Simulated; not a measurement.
# La2GeMgO6, a composed functional: a self-consistent calculation at fixed positions

Program: an electronic-structure code (development build), plane waves with its own PAW datasets. The cell is disordered. It was generated, and needn't be a real material.

## Input

Lengths are in Å, energies in eV and positions fractional. Keys for the starting density, mixing and convergence are left out.

```yaml
crystal:
  lattice:
    - [4.225144, -0.365059, 0.435295]
    - [0.176412, 5.437906, -0.856536]
    - [0.442958, 0.081049, 5.13707]
  atoms:
    - { symbol: La, position: [0.100495, 0.391064, 0.029334] }
    - { symbol: Ge, position: [0.235639, 0.829554, 0.470319] }
    - { symbol: Mg, position: [0.39989, 0.845429, 0.890824] }
    - { symbol: O, position: [0.893462, 0.952617, 0.977524] }
    - { symbol: O, position: [0.250719, 0.49891, 0.550445] }
    - { symbol: O, position: [0.623663, 0.863131, 0.212655] }
    - { symbol: O, position: [0.521464, 0.154931, 0.126119] }
    - { symbol: O, position: [0.851364, 0.628075, 0.445048] }
    - { symbol: O, position: [0.095216, 0.003722, 0.215336] }
    - { symbol: La, position: [0.686951, 0.203737, 0.559721] }
kpoints:
  mp_grid: { grid: [4, 4, 4], shift: [0.5, 0.5, 0.5] }
magnetization:
  spin_polarized: false
scf:
  occupations: { method: gaussian, width: 0.0639 }
  lower_state_search: "off"
hamiltonian:
  pseudopotentials: { kind: paw }
  xc: { exchange: { pbe: 0.6, b88: 0.4 }, correlation: lda }
basis:
  ecutwfc: 420
```

## Result

- Free energy: -22364.1363 eV per cell, -2236.4136 eV per atom (its zero depends on the PAW datasets)
- Energy extrapolated to zero smearing: -22364.1355 eV per cell
- Valence electrons: 82
- k-points at the start of the run: 32
- Spin: not polarised

Electrons near each atom are the smooth valence density's integral over a sphere (radii in Å: La 1.40, Ge 1.40, Mg 1.40, O 0.95). The spheres may overlap, only waves up to 11 Å⁻¹ are summed, and the values aren't ionic charges.

| Atom | Electrons |
|---|---|
| La 1 | 8.41 |
| Ge 2 | 13.98 |
| Mg 3 | 9.69 |
| O 4 | 5.71 |
| O 5 | 5.71 |
| O 6 | 5.77 |
| O 7 | 5.72 |
| O 8 | 5.69 |
| O 9 | 5.82 |
| La 10 | 8.46 |

Long-wave Fourier components of the smooth valence density, as its integral over the cell times exp(-iG·r), in electrons:

| h k l | d, Å | Re | Im |
|---|---|---|---|
| 0 1 0 | 5.451 | 15.0 | 10.5 |
| 0 0 1 | 5.027 | -3.67 | -9.28 |
| 1 0 0 | 4.185 | -0.43 | -10.3 |
| 0 1 -1 | 3.953 | 8.50 | -0.56 |
| 1 0 1 | 3.542 | 0.28 | 0.84 |
| 0 1 1 | 3.482 | 9.66 | -13.0 |
| 1 -1 0 | 3.393 | -15.3 | 1.16 |
| 1 1 0 | 3.250 | 3.22 | 0.24 |
| 1 -1 1 | 3.158 | 2.61 | 5.71 |
| 1 0 -1 | 2.967 | -5.25 | 7.14 |
| 1 1 1 | 2.811 | -8.86 | 2.23 |
| 0 2 0 | 2.725 | -0.02 | 13.7 |
| 1 1 -1 | 2.654 | -9.48 | -5.74 |
| 1 -1 -1 | 2.560 | 11.0 | 14.2 |

This state isn't known to be the ground state.
